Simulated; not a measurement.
# AgMg2Pr, PBE: a self-consistent calculation at fixed positions

Program: an electronic-structure code (development build), plane waves with its own PAW datasets. The cell is strained, with displaced atoms. It was generated, and needn't be a real material.

## Input

Lengths are in Å, energies in eV and positions fractional. Keys for the starting density, mixing and convergence are left out.

```yaml
crystal:
  lattice:
    - [-0.005317, 3.667252, 3.660167]
    - [3.655198, 0.000729, 3.654121]
    - [3.658888, 3.664895, -0.002961]
  atoms:
    - { symbol: Ag, position: [0.01549, 6.2e-05, 0.993406] }
    - { symbol: Mg, position: [0.193653, 0.248897, 0.28859] }
    - { symbol: Mg, position: [0.664714, 0.819402, 0.762467] }
    - { symbol: Pr, position: [0.450267, 0.508899, 0.50426] }
kpoints:
  mp_grid: { grid: [4, 4, 4], shift: [0.5, 0.0, 0.5] }
magnetization:
  spin_polarized: true
scf:
  occupations: { method: fermi_dirac, width: 0.0552 }
hamiltonian:
  pseudopotentials: { kind: paw }
  xc: pbe
basis:
  ecutwfc: 420
```

## Result

- Free energy: -18372.7503 eV per cell, -4593.1876 eV per atom (its zero depends on the PAW datasets)
- Energy extrapolated to zero smearing: -18372.7158 eV per cell
- Valence electrons: 52
- k-points at the start of the run: 32
- Spin: collinear
- Total spin moment of the cell: about 2.4 μB

Electrons near each atom are the smooth valence density's integral over a sphere (radii in Å: Ag 1.40, Mg 1.40, Pr 1.40). The spheres may overlap, only waves up to 11 Å⁻¹ are summed, and the values aren't ionic charges. The spin moments are the program's own, from other spheres that don't overlap.

| Atom | Electrons | Spin moment, μB |
|---|---|---|
| Ag 1 | 17.99 | 0.01 |
| Mg 2 | 8.94 | 0.01 |
| Mg 3 | 8.96 | 0.01 |
| Pr 4 | 10.50 | 2.23 |

Long-wave Fourier components of the smooth valence density, as its integral over the cell times exp(-iG·r), in electrons:

| h k l | d, Å | Re | Im |
|---|---|---|---|
| 1 0 0 | 4.233 | 6.17 | -4.65 |
| 0 0 1 | 4.229 | 5.85 | 1.07 |
| 1 1 1 | 4.225 | 6.59 | -2.79 |
| 0 1 0 | 4.224 | 10.7 | -0.32 |
| 1 0 1 | 3.666 | 6.59 | -3.06 |
| 0 1 1 | 3.660 | 7.22 | 5.60 |
| 1 1 0 | 3.659 | 6.26 | -3.08 |
| 2 1 1 | 2.591 | 26.3 | 7.08 |
| 1 0 -1 | 2.591 | 26.1 | 7.44 |
| 1 -1 0 | 2.591 | 25.1 | 8.19 |
| 1 1 2 | 2.589 | 28.6 | -0.45 |
| 0 1 -1 | 2.588 | 28.1 | -1.27 |
| 1 2 1 | 2.584 | 28.0 | -1.70 |
| 2 0 1 | 2.211 | 8.93 | -1.19 |

This state isn't known to be the ground state. An open f shell has many self-consistent states, and a run often ends in a higher one.
